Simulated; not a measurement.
# Na2O2As2Ga, a composed functional: a self-consistent calculation at fixed positions

Program: an electronic-structure code (development build), plane waves with its own PAW datasets. The cell is a crystal's, with a point defect. It was generated, and needn't be a real material.

## Input

Lengths are in Å, energies in eV and positions fractional. Keys for the starting density, mixing and convergence are left out.

```yaml
crystal:
  lattice:
    - [3.900955, -0.024644, 0.158858]
    - [-1.97182, 3.527672, -0.109653]
    - [0.37211, -0.081749, 9.27771]
  atoms:
    - { symbol: Na, position: [0.011385, 0.027421, 0.001617] }
    - { symbol: Na, position: [0.073894, 0.054416, 0.507391] }
    - { symbol: O, position: [0.328982, 0.631924, 0.746349] }
    - { symbol: O, position: [0.64464, 0.32521, 0.233007] }
    - { symbol: As, position: [0.350844, 0.685738, 0.248322] }
    - { symbol: As, position: [0.680346, 0.35132, 0.740667] }
    - { symbol: Ga, position: [0.723385, 0.394545, 0.40224] }
kpoints:
  mp_grid: { grid: [5, 5, 2], shift: [0.0, 0.5, 0.0] }
magnetization:
  spin_polarized: false
scf:
  occupations: { method: fermi_dirac, width: 0.0234 }
  lower_state_search: "off"
hamiltonian:
  pseudopotentials: { kind: paw }
  xc: { exchange: pbe, correlation: pbe }
basis:
  ecutwfc: 420
```

## Result

- Free energy: -17597.1126 eV per cell, -2513.8732 eV per atom (its zero depends on the PAW datasets)
- Energy extrapolated to zero smearing: -17597.1104 eV per cell
- Valence electrons: 73
- k-points at the start of the run: 26
- Spin: not polarised

Electrons near each atom are the smooth valence density's integral over a sphere (radii in Å: Na 1.40, O 0.95, As 1.40, Ga 1.40). The spheres may overlap, only waves up to 11 Å⁻¹ are summed, and the values aren't ionic charges.

| Atom | Electrons |
|---|---|
| Na 1 | 8.17 |
| Na 2 | 8.56 |
| O 3 | 5.45 |
| O 4 | 5.78 |
| As 5 | 13.92 |
| As 6 | 13.70 |
| Ga 7 | 13.24 |

Long-wave Fourier components of the smooth valence density, as its integral over the cell times exp(-iG·r), in electrons:

| h k l | d, Å | Re | Im |
|---|---|---|---|
| 0 0 1 | 9.254 | -10.3 | -6.81 |
| 0 0 2 | 4.627 | -16.1 | 6.29 |
| 0 1 0 | 3.515 | -10.6 | -8.96 |
| 1 -1 0 | 3.421 | -5.14 | -8.59 |
| 1 0 0 | 3.388 | -4.73 | 6.52 |
| 0 1 -1 | 3.304 | -0.80 | 4.57 |
| 1 -1 1 | 3.294 | 8.84 | 12.0 |
| 0 1 1 | 3.268 | 13.9 | 7.32 |
| 1 0 1 | 3.247 | -2.77 | -1.79 |
| 1 -1 -1 | 3.129 | -1.12 | 4.75 |
| 1 0 -1 | 3.120 | 6.43 | -8.48 |
| 0 0 3 | 3.085 | 2.68 | -8.11 |
| 1 -1 2 | 2.861 | 29.9 | -6.50 |
| 0 1 -2 | 2.822 | 20.8 | 0.19 |

This state isn't known to be the ground state.
